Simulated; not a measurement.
# Ca11S12, r2SCAN: a self-consistent calculation at fixed positions

Program: an electronic-structure code (development build), plane waves with its own PAW datasets. The cell is a crystal's, with a point defect. It was generated, and needn't be a real material.

## Input

Lengths are in Å, energies in eV and positions fractional. Keys for the starting density, mixing and convergence are left out.

```yaml
crystal:
  lattice:
    - [0.0, 5.70924401, 5.70924401]
    - [5.70924401, 0.0, 5.70924401]
    - [8.56386601, 8.56386601, 0.0]
  atoms:
    - { symbol: Ca, position: [0.0, 0.0, 0.333333333] }
    - { symbol: Ca, position: [0.0, 0.0, 0.666666667] }
    - { symbol: Ca, position: [0.0, 0.5, 0.0] }
    - { symbol: Ca, position: [0.0, 0.5, 0.333333333] }
    - { symbol: Ca, position: [0.0, 0.5, 0.666666667] }
    - { symbol: Ca, position: [0.5, 0.0, 0.0] }
    - { symbol: Ca, position: [0.5, 0.0, 0.333333333] }
    - { symbol: Ca, position: [0.5, 0.0, 0.666666667] }
    - { symbol: Ca, position: [0.5, 0.5, 0.0] }
    - { symbol: Ca, position: [0.5, 0.5, 0.333333333] }
    - { symbol: Ca, position: [0.5, 0.5, 0.666666667] }
    - { symbol: S, position: [0.25, 0.25, 0.166666667] }
    - { symbol: S, position: [0.25, 0.25, 0.5] }
    - { symbol: S, position: [0.260312745, 0.260312745, 0.82645817], spin: 0.3333 }
    - { symbol: S, position: [0.260312745, 0.739687255, 0.17354183], spin: 0.3333 }
    - { symbol: S, position: [0.25, 0.75, 0.5] }
    - { symbol: S, position: [0.260312745, 0.739687255, 0.82645817], spin: 0.3333 }
    - { symbol: S, position: [0.739687255, 0.260312745, 0.17354183], spin: 0.3333 }
    - { symbol: S, position: [0.75, 0.25, 0.5] }
    - { symbol: S, position: [0.739687255, 0.260312745, 0.82645817], spin: 0.3333 }
    - { symbol: S, position: [0.739687255, 0.739687255, 0.17354183], spin: 0.3333 }
    - { symbol: S, position: [0.75, 0.75, 0.5] }
    - { symbol: S, position: [0.75, 0.75, 0.833333333] }
kpoints:
  mp_grid: { grid: [3, 3, 2], shift: [0.0, 0.0, 0.5] }
magnetization:
  spin_polarized: true
scf:
  occupations: { method: gaussian, width: 0.0565 }
hamiltonian:
  pseudopotentials: { kind: paw }
  xc: r2scan
basis:
  ecutwfc: 500
```

## Result

- Free energy: -30958.9339 eV per cell, -1346.0406 eV per atom (its zero depends on the PAW datasets)
- Energy extrapolated to zero smearing: -30958.9201 eV per cell
- Valence electrons: 182
- k-points at the start of the run: 6
- Spin: collinear
- Total spin moment of the cell: about 1.7 μB

Electrons near each atom are the smooth valence density's integral over a sphere (radii in Å: Ca 1.40, S 1.32). The spheres may overlap, only waves up to 11 Å⁻¹ are summed, and the values aren't ionic charges. The spin moments are the program's own, from other spheres that don't overlap.

| Atom | Electrons | Spin moment, μB |
|---|---|---|
| Ca 1 | 8.42 | 0.00 |
| Ca 2 | 8.42 | 0.00 |
| Ca 3 | 8.41 | 0.00 |
| Ca 4 | 8.42 | 0.00 |
| Ca 5 | 8.42 | 0.00 |
| Ca 6 | 8.41 | 0.00 |
| Ca 7 | 8.42 | 0.00 |
| Ca 8 | 8.42 | 0.00 |
| Ca 9 | 8.41 | 0.00 |
| Ca 10 | 8.50 | 0.01 |
| Ca 11 | 8.50 | 0.01 |
| S 12 | 5.41 | 0.02 |
| S 13 | 5.41 | 0.03 |
| S 14 | 5.33 | 0.17 |
| S 15 | 5.33 | 0.18 |
| S 16 | 5.40 | 0.06 |
| S 17 | 5.33 | 0.18 |
| S 18 | 5.33 | 0.18 |
| S 19 | 5.40 | 0.06 |
| S 20 | 5.33 | 0.18 |
| S 21 | 5.33 | 0.17 |
| S 22 | 5.41 | 0.03 |
| S 23 | 5.41 | 0.02 |

Long-wave Fourier components of the smooth valence density, as its integral over the cell times exp(-iG·r), in electrons:

| h k l | d, Å | Re | Im |
|---|---|---|---|
| 0 0 1 | 9.889 | -10.5 | 0.00 |
| 1 1 1 | 6.992 | -10.1 | 0.00 |
| 0 1 0 | 6.593 | -10.5 | 0.00 |
| 1 0 0 | 6.593 | -10.5 | 0.00 |
| 0 1 1 | 6.593 | -9.11 | 0.00 |
| 1 0 1 | 6.593 | -9.11 | 0.00 |
| 1 1 0 | 5.709 | -7.86 | 0.00 |
| 1 1 2 | 5.709 | -9.87 | 0.00 |
| 0 0 2 | 4.944 | -9.64 | 0.00 |
| 0 1 -1 | 4.797 | -8.39 | 0.00 |
| 1 0 -1 | 4.797 | -8.39 | 0.00 |
| 0 1 2 | 4.797 | -6.80 | 0.00 |
| 1 0 2 | 4.797 | -6.80 | 0.00 |
| 1 -1 0 | 4.037 | -6.57 | 0.00 |

This state isn't known to be the ground state.
